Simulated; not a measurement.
# Cu2Bi4O8, PBE: a self-consistent calculation at fixed positions

Program: an electronic-structure code (development build), plane waves with its own PAW datasets. The cell is a slab in vacuum. It was generated, and needn't be a real material.

## Input

Lengths are in Å, energies in eV and positions fractional. Keys for the starting density, mixing and convergence are left out.

```yaml
crystal:
  lattice:
    - [6.828603, 0.0, 0.0]
    - [-1.243796, 6.964079, 0.0]
    - [0.0, 0.0, 15.927073]
  atoms:
    - { symbol: Cu, position: [0.028429, 0.004775, 0.018876], spin: 1.0 }
    - { symbol: Cu, position: [0.159937, 0.838547, 0.167029], spin: 1.0 }
    - { symbol: Bi, position: [0.893529, 0.427098, 0.065759], spin: 0.0 }
    - { symbol: Bi, position: [0.497896, 0.853502, 0.023672], spin: 0.0 }
    - { symbol: Bi, position: [0.319725, 0.322685, 0.173687], spin: 0.0 }
    - { symbol: Bi, position: [0.705702, 0.94013, 0.221584], spin: 0.0 }
    - { symbol: O, position: [0.085255, 0.035948, 0.206723], spin: 0.0 }
    - { symbol: O, position: [0.87878, 0.717052, 0.17813], spin: 0.0 }
    - { symbol: O, position: [0.20665, 0.600556, 0.117456], spin: 0.0 }
    - { symbol: O, position: [0.433425, 0.965237, 0.123723], spin: 0.0 }
    - { symbol: O, position: [0.151165, 0.217075, 0.032898], spin: 0.0 }
    - { symbol: O, position: [0.789048, 0.99611, 0.076911], spin: 0.0 }
    - { symbol: O, position: [0.180728, 0.444673, 0.277304], spin: 0.0 }
    - { symbol: O, position: [0.563019, 0.640064, 0.248322], spin: 0.0 }
kpoints:
  mp_grid: { grid: [3, 3, 1], shift: [0.5, 0.0, 0.0] }
magnetization:
  spin_polarized: true
scf:
  occupations: { method: fermi_dirac, width: 0.0143 }
hamiltonian:
  pseudopotentials: { kind: paw }
  xc: pbe
basis:
  ecutwfc: 420
```

## Result

- Free energy: -67358.0943 eV per cell, -4811.2925 eV per atom (its zero depends on the PAW datasets)
- Energy extrapolated to zero smearing: -67358.0924 eV per cell
- Valence electrons: 146
- k-points at the start of the run: 5
- Spin: collinear
- Total spin moment of the cell: about -1.4 μB

Electrons near each atom are the smooth valence density's integral over a sphere (radii in Å: Cu 1.40, Bi 1.40, O 0.95). The spheres may overlap, only waves up to 11 Å⁻¹ are summed, and the values aren't ionic charges. The spin moments are the program's own, from other spheres that don't overlap.

| Atom | Electrons | Spin moment, μB |
|---|---|---|
| Cu 1 | 19.55 | -0.15 |
| Cu 2 | 19.45 | 0.07 |
| Bi 3 | 12.50 | -0.03 |
| Bi 4 | 13.01 | 0.00 |
| Bi 5 | 12.58 | 0.01 |
| Bi 6 | 12.62 | 0.00 |
| O 7 | 5.63 | 0.01 |
| O 8 | 5.46 | -0.03 |
| O 9 | 5.52 | -0.02 |
| O 10 | 5.76 | 0.01 |
| O 11 | 5.68 | -0.09 |
| O 12 | 5.59 | -0.02 |
| O 13 | 5.34 | -0.63 |
| O 14 | 5.37 | -0.38 |

Long-wave Fourier components of the smooth valence density, as its integral over the cell times exp(-iG·r), in electrons:

| h k l | d, Å | Re | Im |
|---|---|---|---|
| 0 0 1 | 15.927 | 87.8 | -88.9 |
| 0 0 2 | 7.963 | -0.52 | -73.5 |
| 0 1 0 | 6.964 | 32.7 | 18.3 |
| 1 0 0 | 6.722 | 22.8 | -18.8 |
| 0 1 1 | 6.381 | 42.7 | -4.41 |
| 0 1 -1 | 6.381 | 12.5 | 19.9 |
| 1 0 1 | 6.193 | 5.82 | -18.8 |
| 1 0 -1 | 6.193 | 34.3 | -1.60 |
| 1 -1 0 | 5.327 | 13.3 | 12.2 |
| 0 0 3 | 5.309 | -12.9 | -12.3 |
| 0 1 2 | 5.242 | 24.0 | -25.4 |
| 0 1 -2 | 5.242 | 2.04 | 5.69 |
| 1 0 2 | 5.137 | -1.41 | -7.98 |
| 1 0 -2 | 5.137 | 26.7 | 19.0 |

This state isn't known to be the ground state.
